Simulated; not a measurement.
# InNY3, r2SCAN: a self-consistent calculation at fixed positions

Program: an electronic-structure code (development build), plane waves with its own PAW datasets. The cell is a known structure type with other elements put in, then strained and with its atoms displaced. It was generated, and needn't be a real material.

## Input

Lengths are in Å, energies in eV and positions fractional. Keys for the starting density, mixing and convergence are left out.

```yaml
crystal:
  lattice:
    - [4.871973, 0.22291, 0.067237]
    - [0.22291, 4.808343, 0.141457]
    - [0.067237, 0.141457, 4.825969]
  atoms:
    - { symbol: In, position: [0.986532, 0.996736, 0.022618] }
    - { symbol: "N", position: [0.483647, 0.512069, 0.496676] }
    - { symbol: "Y", position: [0.495277, 0.508372, 0.005683] }
    - { symbol: "Y", position: [0.001956, 0.478273, 0.50597] }
    - { symbol: "Y", position: [0.487403, 0.983937, 0.502351] }
kpoints:
  mp_grid: { grid: [4, 4, 4], shift: [0.5, 0.0, 0.5] }
magnetization:
  spin_polarized: false
scf:
  occupations: { method: fermi_dirac }
  lower_state_search: "off"
hamiltonian:
  pseudopotentials: { kind: paw }
  xc: r2scan
basis:
  ecutwfc: 500
```

## Result

- Free energy: -17581.3589 eV per cell, -3516.2718 eV per atom (its zero depends on the PAW datasets)
- Energy extrapolated to zero smearing: -17581.3239 eV per cell
- Valence electrons: 51
- k-points at the start of the run: 32
- Spin: not polarised

Electrons near each atom are the smooth valence density's integral over a sphere (radii in Å: In 1.40, N 1.02, Y 1.40). The spheres may overlap, only waves up to 11 Å⁻¹ are summed, and the values aren't ionic charges.

| Atom | Electrons |
|---|---|
| In 1 | 11.57 |
| N 2 | 4.89 |
| Y 3 | 8.93 |
| Y 4 | 8.92 |
| Y 5 | 8.97 |

Long-wave Fourier components of the smooth valence density, as its integral over the cell times exp(-iG·r), in electrons:

| h k l | d, Å | Re | Im |
|---|---|---|---|
| 1 0 0 | 4.855 | -1.89 | -0.53 |
| 0 0 1 | 4.819 | -2.00 | -1.44 |
| 0 1 0 | 4.787 | -1.81 | 0.69 |
| 1 1 0 | 3.575 | 6.58 | -1.01 |
| 0 1 1 | 3.497 | 6.34 | -0.66 |
| 1 0 1 | 3.462 | 6.33 | 0.73 |
| 1 0 -1 | 3.380 | 6.05 | 2.22 |
| 0 1 -1 | 3.304 | 6.02 | 1.37 |
| 1 -1 0 | 3.264 | 6.12 | 2.63 |
| 1 1 1 | 2.957 | 19.3 | 0.55 |
| 1 1 -1 | 2.792 | 17.7 | 3.46 |
| 1 -1 -1 | 2.732 | 17.4 | 0.88 |
| 1 -1 1 | 2.674 | 17.1 | -1.96 |
| 2 0 0 | 2.428 | 20.7 | 2.39 |

This state isn't known to be the ground state.
